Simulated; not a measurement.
# Si6V10, r2SCAN: a self-consistent calculation at fixed positions

Program: an electronic-structure code (development build), plane waves with its own PAW datasets. The cell is a known structure type with other elements put in, then strained and with its atoms displaced. It was generated, and needn't be a real material.

## Input

Lengths are in Å, energies in eV and positions fractional. Keys for the starting density, mixing and convergence are left out.

```yaml
crystal:
  lattice:
    - [-0.026928, 6.257462, -0.062695]
    - [6.230073, -0.026928, -0.007159]
    - [3.108094, 3.172378, -5.62705]
  atoms:
    - { symbol: Si, position: [0.221042, 0.262325, 0.5281] }
    - { symbol: Si, position: [0.732985, 0.754061, 0.52349] }
    - { symbol: V, position: [0.790122, 0.318239, 0.722574] }
    - { symbol: V, position: [0.294874, 0.475328, 0.728329] }
    - { symbol: V, position: [0.45416, 0.989411, 0.686267] }
    - { symbol: V, position: [0.976693, 0.831326, 0.714798] }
    - { symbol: V, position: [0.676692, 0.49854, 0.31532] }
    - { symbol: V, position: [0.182039, 0.681175, 0.310888] }
    - { symbol: V, position: [0.021478, 0.166521, 0.307743] }
    - { symbol: V, position: [0.529089, 0.992689, 0.286036] }
    - { symbol: Si, position: [0.886336, 0.390547, 0.989897] }
    - { symbol: Si, position: [0.406802, 0.119808, 0.973706] }
    - { symbol: Si, position: [0.121313, 0.613299, 0.005564] }
    - { symbol: Si, position: [0.602578, 0.862264, 0.017894] }
    - { symbol: V, position: [0.970346, 0.008245, 0.995368] }
    - { symbol: V, position: [0.480247, 0.489056, 0.014858] }
kpoints:
  mp_grid: { grid: [4, 4, 3], shift: [0.0, 0.5, 0.0] }
magnetization:
  spin_polarized: false
scf:
  occupations: { method: fermi_dirac, width: 0.0429 }
  lower_state_search: "off"
hamiltonian:
  pseudopotentials: { kind: paw }
  xc: r2scan
basis:
  ecutwfc: 500
```

## Result

- Free energy: -33010.7607 eV per cell, -2063.1725 eV per atom (its zero depends on the PAW datasets)
- Energy extrapolated to zero smearing: -33010.7270 eV per cell
- Valence electrons: 154
- k-points at the start of the run: 24
- Spin: not polarised

Electrons near each atom are the smooth valence density's integral over a sphere (radii in Å: Si 1.40, V 1.40). The spheres may overlap, only waves up to 11 Å⁻¹ are summed, and the values aren't ionic charges.

| Atom | Electrons |
|---|---|
| Si 1 | 3.77 |
| Si 2 | 3.67 |
| V 3 | 12.56 |
| V 4 | 12.54 |
| V 5 | 12.34 |
| V 6 | 12.39 |
| V 7 | 12.21 |
| V 8 | 12.32 |
| V 9 | 12.22 |
| V 10 | 12.41 |
| Si 11 | 4.33 |
| Si 12 | 4.42 |
| Si 13 | 4.30 |
| Si 14 | 4.48 |
| V 15 | 12.53 |
| V 16 | 12.47 |

Long-wave Fourier components of the smooth valence density, as its integral over the cell times exp(-iG·r), in electrons:

| h k l | d, Å | Re | Im |
|---|---|---|---|
| 0 0 1 | 5.591 | 2.58 | 1.78 |
| 1 0 1 | 5.508 | 1.61 | 3.64 |
| 0 1 1 | 5.448 | 1.27 | -2.03 |
| 0 1 0 | 5.437 | 1.29 | -1.61 |
| 1 0 0 | 5.413 | -0.57 | -0.34 |
| 1 -1 0 | 4.434 | 0.39 | 2.44 |
| 1 1 1 | 4.396 | -0.68 | 4.74 |
| 1 -1 1 | 3.496 | 20.6 | 4.30 |
| 1 1 2 | 3.483 | 13.7 | 6.89 |
| 1 -1 -1 | 3.453 | 12.7 | 3.69 |
| 1 1 0 | 3.429 | 19.1 | 2.95 |
| 1 0 2 | 3.231 | -1.27 | 7.20 |
| 0 1 2 | 3.202 | -0.28 | -4.33 |
| 0 1 -1 | 3.195 | -3.55 | -1.54 |

This state isn't known to be the ground state.
